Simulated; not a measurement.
# Ni2Mn2O8Li2, PBE +U: a self-consistent calculation at fixed positions

Program: an electronic-structure code (development build), plane waves with its own PAW datasets. The cell is a known structure type with other elements put in, at an estimated volume. It was generated, and needn't be a real material.

## Input

Lengths are in Å, energies in eV and positions fractional. Keys for the starting density, mixing and convergence are left out.

```yaml
crystal:
  lattice:
    - [2.7506496, 4.20898338, 0.0]
    - [2.7506496, -4.20898338, 0.0]
    - [0.0, 0.0, -6.09733983]
  atoms:
    - { symbol: Ni, position: [0.851, 0.149, 0.75], spin: 2.0 }
    - { symbol: Ni, position: [0.149, 0.851, 0.25], spin: 2.0 }
    - { symbol: Mn, position: [0.5, 0.5, 0.0], spin: 4.5 }
    - { symbol: Mn, position: [0.5, 0.5, 0.5], spin: 4.5 }
    - { symbol: O, position: [0.7335, 0.7717, 0.75], spin: 0.0 }
    - { symbol: O, position: [0.2665, 0.2283, 0.25], spin: 0.0 }
    - { symbol: O, position: [0.7717, 0.7335, 0.25], spin: 0.0 }
    - { symbol: O, position: [0.2283, 0.2665, 0.75], spin: 0.0 }
    - { symbol: O, position: [0.2584, 0.7416, 0.4686], spin: 0.0 }
    - { symbol: O, position: [0.7416, 0.2584, 0.9686], spin: 0.0 }
    - { symbol: O, position: [0.7416, 0.2584, 0.5314], spin: 0.0 }
    - { symbol: O, position: [0.2584, 0.7416, 0.0314], spin: 0.0 }
    - { symbol: Li, position: [0.1641, 0.8359, 0.75], spin: 0.0 }
    - { symbol: Li, position: [0.8359, 0.1641, 0.25], spin: 0.0 }
kpoints:
  mp_grid: { grid: [4, 4, 3], shift: [0.0, 0.0, 0.5] }
magnetization:
  spin_polarized: true
scf:
  occupations: { method: fermi_dirac }
  lower_state_search: "off"
hamiltonian:
  pseudopotentials: { kind: paw }
  xc: pbe
  hubbard:
    projectors: all-electron-ortho-atomic
    sites:
      - { species: Mn, l: d, u: 4.45, j: 0.83 }
      - { species: Ni, l: d, u: 5.96, j: 0.41 }
basis:
  ecutwfc: 420
```

## Result

- Free energy: -24411.8385 eV per cell, -1743.7028 eV per atom (its zero depends on the PAW datasets)
- Energy extrapolated to zero smearing: -24411.7816 eV per cell
- Valence electrons: 120
- k-points at the start of the run: 14
- Spin: collinear
- Total spin moment of the cell: about 12.4 μB

Electrons near each atom are the smooth valence density's integral over a sphere (radii in Å: Ni 1.38, Mn 1.40, O 0.95, Li 1.40). The spheres may overlap, only waves up to 11 Å⁻¹ are summed, and the values aren't ionic charges. The spin moments are the program's own, from other spheres that don't overlap.

| Atom | Electrons | Spin moment, μB |
|---|---|---|
| Ni 1 | 20.29 | 1.55 |
| Ni 2 | 20.29 | 1.55 |
| Mn 3 | 14.52 | 3.45 |
| Mn 4 | 14.52 | 3.45 |
| O 5 | 5.72 | 0.01 |
| O 6 | 5.72 | 0.01 |
| O 7 | 5.72 | 0.01 |
| O 8 | 5.72 | 0.01 |
| O 9 | 5.78 | 0.16 |
| O 10 | 5.78 | 0.16 |
| O 11 | 5.78 | 0.16 |
| O 12 | 5.78 | 0.16 |
| Li 13 | 3.67 | 0.01 |
| Li 14 | 3.67 | 0.01 |

Long-wave Fourier components of the smooth valence density, as its integral over the cell times exp(-iG·r), in electrons:

| h k l | d, Å | Re | Im |
|---|---|---|---|
| 0 1 0 | 4.605 | -4.70 | 0.00 |
| 1 0 0 | 4.605 | -4.70 | 0.00 |
| 1 -1 0 | 4.209 | 12.1 | 0.00 |
| 0 1 1 | 3.675 | 23.7 | 0.00 |
| 0 1 -1 | 3.675 | -23.7 | 0.00 |
| 1 0 1 | 3.675 | -23.7 | 0.00 |
| 1 0 -1 | 3.675 | 23.7 | 0.00 |
| 1 -1 1 | 3.464 | -27.6 | 0.00 |
| 1 -1 -1 | 3.464 | 27.6 | 0.00 |
| 0 0 2 | 3.049 | -11.4 | 0.00 |
| 1 1 0 | 2.751 | 48.3 | 0.00 |
| 0 1 2 | 2.542 | -35.7 | 0.00 |
| 0 1 -2 | 2.542 | -35.7 | 0.00 |
| 1 0 2 | 2.542 | -35.7 | 0.00 |

A later search on this cell and these settings reached a state 1.4 meV per atom lower, so the state above isn't the ground state.
